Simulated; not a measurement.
# Os2Cd4Ce2, PBE: a self-consistent calculation at fixed positions

Program: an electronic-structure code (development build), plane waves with its own PAW datasets. The cell is disordered. It was generated, and needn't be a real material.

## Input

Lengths are in Å, energies in eV and positions fractional. Keys for the starting density, mixing and convergence are left out.

```yaml
crystal:
  lattice:
    - [5.217999, -0.817616, 0.200997]
    - [-0.004729, 5.40454, 0.617145]
    - [1.17443, 0.352761, 5.171054]
  atoms:
    - { symbol: Os, position: [0.620197, 0.24069, 0.157512] }
    - { symbol: Os, position: [0.611606, 0.261709, 0.693879] }
    - { symbol: Cd, position: [0.810121, 0.926423, 0.934546] }
    - { symbol: Cd, position: [0.386263, 0.629003, 0.019576] }
    - { symbol: Cd, position: [0.190595, 0.988301, 0.141724] }
    - { symbol: Cd, position: [0.144423, 0.769718, 0.635501] }
    - { symbol: Ce, position: [0.160149, 0.294319, 0.51351] }
    - { symbol: Ce, position: [0.682739, 0.782612, 0.484642] }
kpoints:
  mp_grid: { grid: [4, 4, 4], shift: [0.5, 0.5, 0.0] }
magnetization:
  spin_polarized: false
scf:
  occupations: { method: fermi_dirac }
  lower_state_search: "off"
hamiltonian:
  pseudopotentials: { kind: paw }
  xc: pbe
basis:
  ecutwfc: 420
```

## Result

- Free energy: -68928.2251 eV per cell, -8616.0281 eV per atom (its zero depends on the PAW datasets)
- Energy extrapolated to zero smearing: -68928.0782 eV per cell
- Valence electrons: 136
- k-points at the start of the run: 32
- Spin: not polarised

Electrons near each atom are the smooth valence density's integral over a sphere (radii in Å: Os 1.40, Cd 1.40, Ce 1.40). The spheres may overlap, only waves up to 11 Å⁻¹ are summed, and the values aren't ionic charges.

| Atom | Electrons |
|---|---|
| Os 1 | 15.14 |
| Os 2 | 15.14 |
| Cd 3 | 19.70 |
| Cd 4 | 19.28 |
| Cd 5 | 19.42 |
| Cd 6 | 19.38 |
| Ce 7 | 9.83 |
| Ce 8 | 9.84 |

Long-wave Fourier components of the smooth valence density, as its integral over the cell times exp(-iG·r), in electrons:

| h k l | d, Å | Re | Im |
|---|---|---|---|
| 0 1 0 | 5.244 | 22.1 | 12.5 |
| 0 0 1 | 5.024 | 18.1 | 5.49 |
| 1 0 0 | 5.018 | -8.17 | -6.82 |
| 1 0 1 | 4.181 | -20.5 | 9.57 |
| 0 1 1 | 4.113 | 1.99 | 0.26 |
| 1 -1 0 | 4.059 | 0.97 | -8.17 |
| 1 1 0 | 3.306 | 34.5 | 19.6 |
| 1 1 1 | 3.295 | -1.44 | 6.64 |
| 0 1 -1 | 3.282 | 19.8 | 10.2 |
| 1 -1 1 | 3.244 | 6.62 | 6.67 |
| 1 0 -1 | 3.140 | -2.38 | -2.27 |
| 1 -1 -1 | 3.078 | 13.1 | 18.8 |
| 0 2 0 | 2.622 | -14.6 | 5.75 |
| 0 2 1 | 2.570 | 17.4 | -23.6 |

This state isn't known to be the ground state.
